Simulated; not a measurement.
# AsFe2Lu3O6, r2SCAN: a self-consistent calculation at fixed positions

Program: an electronic-structure code (development build), plane waves with its own PAW datasets. The cell is a slab in vacuum. It was generated, and needn't be a real material.

## Input

Lengths are in Å, energies in eV and positions fractional. Keys for the starting density, mixing and convergence are left out.

```yaml
crystal:
  lattice:
    - [5.303532, 0.0, 0.0]
    - [-2.716388, 4.571004, 0.0]
    - [0.0, 0.0, 18.086555]
  atoms:
    - { symbol: As, position: [0.196597, 0.226801, 0.194958] }
    - { symbol: Fe, position: [0.901463, 0.575328, 0.181296] }
    - { symbol: Fe, position: [0.530493, 0.876227, 0.18367] }
    - { symbol: Lu, position: [0.567442, 0.546763, 0.049759] }
    - { symbol: Lu, position: [0.885966, 0.208975, 0.039961] }
    - { symbol: Lu, position: [0.183702, 0.878723, 0.039346] }
    - { symbol: O, position: [0.921789, 0.226507, 0.244153] }
    - { symbol: O, position: [0.221346, 0.560935, 0.131891] }
    - { symbol: O, position: [0.548224, 0.218795, 0.132221] }
    - { symbol: O, position: [0.190843, 0.909145, 0.245324] }
    - { symbol: O, position: [0.934219, 0.930872, 0.129783] }
    - { symbol: O, position: [0.532752, 0.540027, 0.23954] }
kpoints:
  mp_grid: { grid: [4, 4, 1], shift: [0.0, 0.0, 0.0] }
magnetization:
  spin_polarized: false
scf:
  occupations: { method: gaussian, width: 0.0189 }
  lower_state_search: "off"
hamiltonian:
  pseudopotentials: { kind: paw }
  xc: r2scan
basis:
  ecutwfc: 500
```

## Result

- Free energy: -61472.9880 eV per cell, -5122.7490 eV per atom (its zero depends on the PAW datasets)
- Energy extrapolated to zero smearing: -61472.9863 eV per cell
- Valence electrons: 158
- k-points at the start of the run: 10
- Spin: not polarised

Electrons near each atom are the smooth valence density's integral over a sphere (radii in Å: As 1.40, Fe 1.40, Lu 1.40, O 0.95). The spheres may overlap, only waves up to 11 Å⁻¹ are summed, and the values aren't ionic charges.

| Atom | Electrons |
|---|---|
| As 1 | 15.56 |
| Fe 2 | 16.04 |
| Fe 3 | 15.96 |
| Lu 4 | 23.16 |
| Lu 5 | 23.12 |
| Lu 6 | 23.16 |
| O 7 | 5.73 |
| O 8 | 5.81 |
| O 9 | 5.74 |
| O 10 | 5.61 |
| O 11 | 5.84 |
| O 12 | 5.62 |

Long-wave Fourier components of the smooth valence density, as its integral over the cell times exp(-iG·r), in electrons:

| h k l | d, Å | Re | Im |
|---|---|---|---|
| 0 0 1 | 18.087 | 102 | -93.4 |
| 0 0 2 | 9.043 | 11.0 | -87.1 |
| 0 0 3 | 6.029 | -8.04 | -26.9 |
| 1 -1 0 | 4.615 | 4.76 | -2.52 |
| 0 1 0 | 4.571 | 0.76 | 1.98 |
| 1 0 0 | 4.559 | 8.91 | -0.59 |
| 0 0 4 | 4.522 | 27.9 | -10.9 |
| 1 -1 1 | 4.472 | 2.67 | -6.47 |
| 1 -1 -1 | 4.472 | 2.22 | -0.29 |
| 0 1 1 | 4.432 | 2.27 | 2.74 |
| 0 1 -1 | 4.432 | -0.93 | 1.06 |
| 1 0 1 | 4.421 | 3.89 | -1.18 |
| 1 0 -1 | 4.421 | 8.50 | 6.01 |
| 1 -1 2 | 4.111 | -1.16 | -6.05 |

This state isn't known to be the ground state.
